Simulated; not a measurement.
# YB2Ru3, BLYP: a self-consistent calculation at fixed positions

Program: an electronic-structure code (development build), plane waves with its own PAW datasets. The cell is disordered. It was generated, and needn't be a real material.

## Input

Lengths are in Å, energies in eV and positions fractional. Keys for the starting density, mixing and convergence are left out.

```yaml
crystal:
  lattice:
    - [4.823974, -0.227511, -0.575476]
    - [-0.179816, 3.67017, -0.387904]
    - [0.25193, 1.47375, 4.417826]
  atoms:
    - { symbol: "Y", position: [0.591481, 0.551273, 0.545447] }
    - { symbol: B, position: [0.426604, 0.134165, 0.279896] }
    - { symbol: B, position: [0.797173, 0.003241, 0.786403] }
    - { symbol: Ru, position: [0.10575, 0.880511, 0.536373] }
    - { symbol: Ru, position: [0.421446, 0.824955, 0.978279] }
    - { symbol: Ru, position: [0.046453, 0.347734, 0.004651] }
kpoints:
  mp_grid: { grid: [4, 5, 4], shift: [0.5, 0.5, 0.0] }
magnetization:
  spin_polarized: false
scf:
  occupations: { method: gaussian, width: 0.0163 }
  lower_state_search: "off"
hamiltonian:
  pseudopotentials: { kind: paw }
  xc: blyp
basis:
  ecutwfc: 420
```

## Result

- Free energy: -21847.3085 eV per cell, -3641.2181 eV per atom (its zero depends on the PAW datasets)
- Energy extrapolated to zero smearing: -21847.3081 eV per cell
- Valence electrons: 65
- k-points at the start of the run: 40
- Spin: not polarised

Electrons near each atom are the smooth valence density's integral over a sphere (radii in Å: Y 1.40, B 1.15, Ru 1.40). The spheres may overlap, only waves up to 11 Å⁻¹ are summed, and the values aren't ionic charges.

| Atom | Electrons |
|---|---|
| Y 1 | 9.56 |
| B 2 | 3.21 |
| B 3 | 3.20 |
| Ru 4 | 15.54 |
| Ru 5 | 15.73 |
| Ru 6 | 15.34 |

Long-wave Fourier components of the smooth valence density, as the integral over the cell of the density times exp(-iG·r), in electrons:

| h k l | d, Å | Re | Im |
|---|---|---|---|
| 1 0 0 | 4.839 | 3.15 | -12.4 |
| 0 0 1 | 4.551 | 5.51 | 6.44 |
| 0 1 0 | 3.603 | 3.75 | 9.10 |
| 1 0 -1 | 3.414 | -0.84 | -5.25 |
| 1 0 1 | 3.224 | -3.06 | -3.29 |
| 0 1 1 | 3.161 | -7.83 | -6.13 |
| 1 -1 0 | 2.990 | -4.36 | 3.84 |
| 1 1 0 | 2.799 | 4.30 | -16.0 |
| 1 -1 -1 | 2.776 | -15.4 | 22.5 |
| 0 1 -1 | 2.577 | 0.85 | -7.31 |
| 1 1 1 | 2.533 | -15.2 | -6.33 |
| 2 0 0 | 2.420 | 13.9 | -7.66 |
| 1 -1 1 | 2.290 | -12.5 | 19.7 |
| 0 0 2 | 2.275 | 21.8 | -2.96 |

This state isn't known to be the ground state.
